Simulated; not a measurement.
# Sr2Hg2, r2SCAN: a self-consistent calculation at fixed positions

Program: an electronic-structure code (development build), plane waves with its own PAW datasets. The cell is strained, with displaced atoms. It was generated, and needn't be a real material.

## Input

Lengths are in Å, energies in eV and positions fractional. Keys for the starting density, mixing and convergence are left out.

```yaml
crystal:
  lattice:
    - [3.959106, -0.037665, -3.932595]
    - [0.015797, 3.878456, 0.053462]
    - [4.010119, 0.06926, 3.983607]
  atoms:
    - { symbol: Sr, position: [0.995285, 0.520386, 0.508559] }
    - { symbol: Sr, position: [0.493941, 0.506275, 0.012273] }
    - { symbol: Hg, position: [0.003353, 0.034441, 0.003002] }
    - { symbol: Hg, position: [0.519471, 0.999986, 0.515267] }
kpoints:
  mp_grid: { grid: [3, 5, 3], shift: [0.5, 0.5, 0.0] }
magnetization:
  spin_polarized: false
scf:
  occupations: { method: fermi_dirac, width: 0.0116 }
  lower_state_search: "off"
hamiltonian:
  pseudopotentials: { kind: paw }
  xc: r2scan
basis:
  ecutwfc: 500
```

## Result

- Free energy: -34768.0836 eV per cell, -8692.0209 eV per atom (its zero depends on the PAW datasets)
- Energy extrapolated to zero smearing: -34768.0827 eV per cell
- Valence electrons: 60
- k-points at the start of the run: 23
- Spin: not polarised

Electrons near each atom are the smooth valence density's integral over a sphere (radii in Å: Sr 1.40, Hg 1.40). The spheres may overlap, only waves up to 11 Å⁻¹ are summed, and the values aren't ionic charges.

| Atom | Electrons |
|---|---|
| Sr 1 | 8.02 |
| Sr 2 | 8.02 |
| Hg 3 | 18.63 |
| Hg 4 | 18.63 |

Long-wave Fourier components of the smooth valence density, as the integral over the cell of the density times exp(-iG·r), in electrons:

| h k l | d, Å | Re | Im |
|---|---|---|---|
| 0 0 1 | 5.651 | 0.07 | 1.16 |
| 1 0 0 | 5.580 | 0.13 | 1.69 |
| 1 0 1 | 3.984 | 17.9 | -3.52 |
| 1 0 -1 | 3.957 | 18.3 | -1.64 |
| 0 1 0 | 3.877 | 17.8 | -2.22 |
| 0 1 1 | 3.235 | -0.36 | -2.17 |
| 1 -1 0 | 3.205 | -0.10 | 3.78 |
| 1 1 0 | 3.164 | -0.25 | -1.02 |
| 0 1 -1 | 3.160 | -0.20 | -4.36 |
| 0 0 2 | 2.825 | 31.9 | -3.81 |
| 1 -1 -1 | 2.808 | 31.6 | 3.72 |
| 2 0 0 | 2.790 | 31.3 | -2.77 |
| 1 1 1 | 2.790 | 31.1 | -6.47 |
| 1 -1 1 | 2.768 | 31.1 | -0.05 |

This state isn't known to be the ground state.
